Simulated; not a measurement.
# F6CaPbAs, a composed functional: a self-consistent calculation at fixed positions

Program: an electronic-structure code (development build), plane waves with its own PAW datasets. The cell is a crystal's, with a point defect. It was generated, and needn't be a real material.

## Input

Lengths are in Å, energies in eV and positions fractional. Keys for the starting density, mixing and convergence are left out.

```yaml
crystal:
  lattice:
    - [-0.022871, 4.452123, 4.45285]
    - [4.362789, -0.002982, 4.432962]
    - [4.33138, 4.400825, 0.028427]
  atoms:
    - { symbol: F, position: [0.723493, 0.24952, 0.277673] }
    - { symbol: F, position: [0.256674, 0.722405, 0.283732] }
    - { symbol: F, position: [0.25503, 0.751151, 0.765991] }
    - { symbol: F, position: [0.75805, 0.196927, 0.768953] }
    - { symbol: F, position: [0.234425, 0.225262, 0.770148] }
    - { symbol: F, position: [0.770169, 0.771131, 0.245307] }
    - { symbol: Ca, position: [0.456498, 0.550504, 0.516498] }
    - { symbol: Pb, position: [0.031149, 0.958532, 0.982238] }
    - { symbol: As, position: [0.22956, 0.208426, 0.349483] }
kpoints:
  mp_grid: { grid: [4, 4, 4], shift: [0.5, 0.0, 0.5] }
magnetization:
  spin_polarized: false
scf:
  occupations: { method: fermi_dirac }
  lower_state_search: "off"
hamiltonian:
  pseudopotentials: { kind: paw }
  xc:
    exchange: { pbe: { weight: 1.0, kappa: 1.275, mu: 0.2395 } }
    correlation: pbesol
basis:
  ecutwfc: 420
```

## Result

- Free energy: -23556.2210 eV per cell, -2617.3579 eV per atom (its zero depends on the PAW datasets)
- Energy extrapolated to zero smearing: -23556.1278 eV per cell
- Valence electrons: 81
- k-points at the start of the run: 32
- Spin: not polarised

Electrons near each atom are the smooth valence density's integral over a sphere (radii in Å: F 0.96, Ca 1.40, Pb 1.40, As 1.40). The spheres may overlap, only waves up to 11 Å⁻¹ are summed, and the values aren't ionic charges.

| Atom | Electrons |
|---|---|
| F 1 | 6.63 |
| F 2 | 6.73 |
| F 3 | 6.89 |
| F 4 | 6.67 |
| F 5 | 6.69 |
| F 6 | 6.72 |
| Ca 7 | 8.90 |
| Pb 8 | 12.38 |
| As 9 | 13.33 |

Long-wave Fourier components of the smooth valence density, as its integral over the cell times exp(-iG·r), in electrons:

| h k l | d, Å | Re | Im |
|---|---|---|---|
| 1 0 0 | 5.122 | 4.85 | -16.6 |
| 0 1 0 | 5.092 | 9.16 | -6.81 |
| 1 1 1 | 5.087 | 7.36 | 14.8 |
| 0 0 1 | 5.043 | -4.51 | -8.20 |
| 1 1 0 | 4.428 | 18.7 | -0.77 |
| 1 0 1 | 4.428 | 19.2 | 7.10 |
| 0 1 1 | 4.358 | 17.1 | 7.26 |
| 2 1 1 | 3.148 | 13.1 | 0.22 |
| 1 -1 0 | 3.125 | 11.1 | 0.79 |
| 0 1 -1 | 3.114 | 9.47 | 3.88 |
| 1 2 1 | 3.110 | 11.0 | 5.31 |
| 1 0 -1 | 3.103 | 9.36 | 5.48 |
| 1 1 2 | 3.087 | 8.65 | -4.37 |
| 2 0 1 | 2.683 | 5.30 | 4.38 |

This state isn't known to be the ground state.
